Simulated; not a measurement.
# InBa2O5Dy, r2SCAN +U: a self-consistent calculation at fixed positions

Program: an electronic-structure code (development build), plane waves with its own PAW datasets. The cell is a crystal's, with a point defect. It was generated, and needn't be a real material.

## Input

Lengths are in Å, energies in eV and positions fractional. Keys for the starting density, mixing and convergence are left out.

```yaml
crystal:
  lattice:
    - [0.000625, 4.096065, 4.096996]
    - [4.101312, -0.00114, 4.098761]
    - [4.102434, 4.098952, -0.002261]
  atoms:
    - { symbol: In, position: [0.989583, 0.997863, 0.012718] }
    - { symbol: Ba, position: [0.265765, 0.24935, 0.243584] }
    - { symbol: Ba, position: [0.739836, 0.746059, 0.752339] }
    - { symbol: O, position: [0.77535, 0.234092, 0.22357] }
    - { symbol: O, position: [0.225936, 0.774498, 0.242108] }
    - { symbol: O, position: [0.230635, 0.752959, 0.77968] }
    - { symbol: O, position: [0.750172, 0.240644, 0.757875] }
    - { symbol: O, position: [0.233413, 0.230583, 0.764877] }
    - { symbol: Dy, position: [0.504414, 0.478688, 0.496657], spin: 1.5 }
kpoints:
  mp_grid: { grid: [4, 4, 4], shift: [0.0, 0.5, 0.5] }
magnetization:
  spin_polarized: true
  magnetic_field: 30.04
scf:
  occupations: { method: fermi_dirac }
hamiltonian:
  pseudopotentials: { kind: paw }
  xc: r2scan
  hubbard:
    projectors: all-electron-ortho-atomic
    sites: [{ species: Dy, l: f, u: 5.29, j: 0.83 }]
basis:
  ecutwfc: 500
```

## Result

- Free energy: -31010.6509 eV per cell, -3445.6279 eV per atom (its zero depends on the PAW datasets)
- Energy extrapolated to zero smearing: -31010.6490 eV per cell
- Valence electrons: 83
- k-points at the start of the run: 32
- Spin: collinear
- Total spin moment of the cell: about 5.0 μB

Electrons near each atom are the smooth valence density's integral over a sphere (radii in Å: In 1.40, Ba 1.40, O 0.95, Dy 1.40). The spheres may overlap, only waves up to 11 Å⁻¹ are summed, and the values aren't ionic charges. The spin moments are the program's own, from other spheres that don't overlap.

| Atom | Electrons | Spin moment, μB |
|---|---|---|
| In 1 | 12.82 | 0.00 |
| Ba 2 | 7.39 | 0.00 |
| Ba 3 | 7.39 | 0.00 |
| O 4 | 5.86 | 0.00 |
| O 5 | 5.80 | 0.00 |
| O 6 | 5.75 | 0.00 |
| O 7 | 5.78 | 0.00 |
| O 8 | 5.79 | -0.01 |
| Dy 9 | 18.26 | 4.87 |

Eigenvalues of the Hubbard occupation matrices (spin up; spin down):

- Dy 9 4f: 0.99 1.00 1.00 1.00 1.00 1.00 1.00; 0.01 0.01 0.01 0.03 0.04 0.99 1.00

Long-wave Fourier components of the smooth valence density, as its integral over the cell times exp(-iG·r), in electrons:

| h k l | d, Å | Re | Im |
|---|---|---|---|
| 0 0 1 | 4.736 | -2.68 | 4.56 |
| 0 1 0 | 4.734 | -3.48 | -7.65 |
| 1 1 1 | 4.733 | -3.08 | -7.64 |
| 1 0 0 | 4.732 | -4.04 | -4.57 |
| 0 1 1 | 4.102 | 18.9 | 0.76 |
| 1 1 0 | 4.099 | 29.9 | 1.80 |
| 1 0 1 | 4.098 | 18.9 | -1.22 |
| 1 1 2 | 2.900 | 12.6 | 1.30 |
| 0 1 -1 | 2.900 | 21.6 | 2.05 |
| 1 0 -1 | 2.900 | 21.9 | 0.18 |
| 1 2 1 | 2.899 | 21.4 | 1.69 |
| 1 -1 0 | 2.898 | 12.7 | -2.46 |
| 2 1 1 | 2.897 | 21.6 | -0.32 |
| 0 1 2 | 2.474 | -7.50 | 1.01 |

This state isn't known to be the ground state. An open f shell has many self-consistent states, and a run often ends in a higher one.
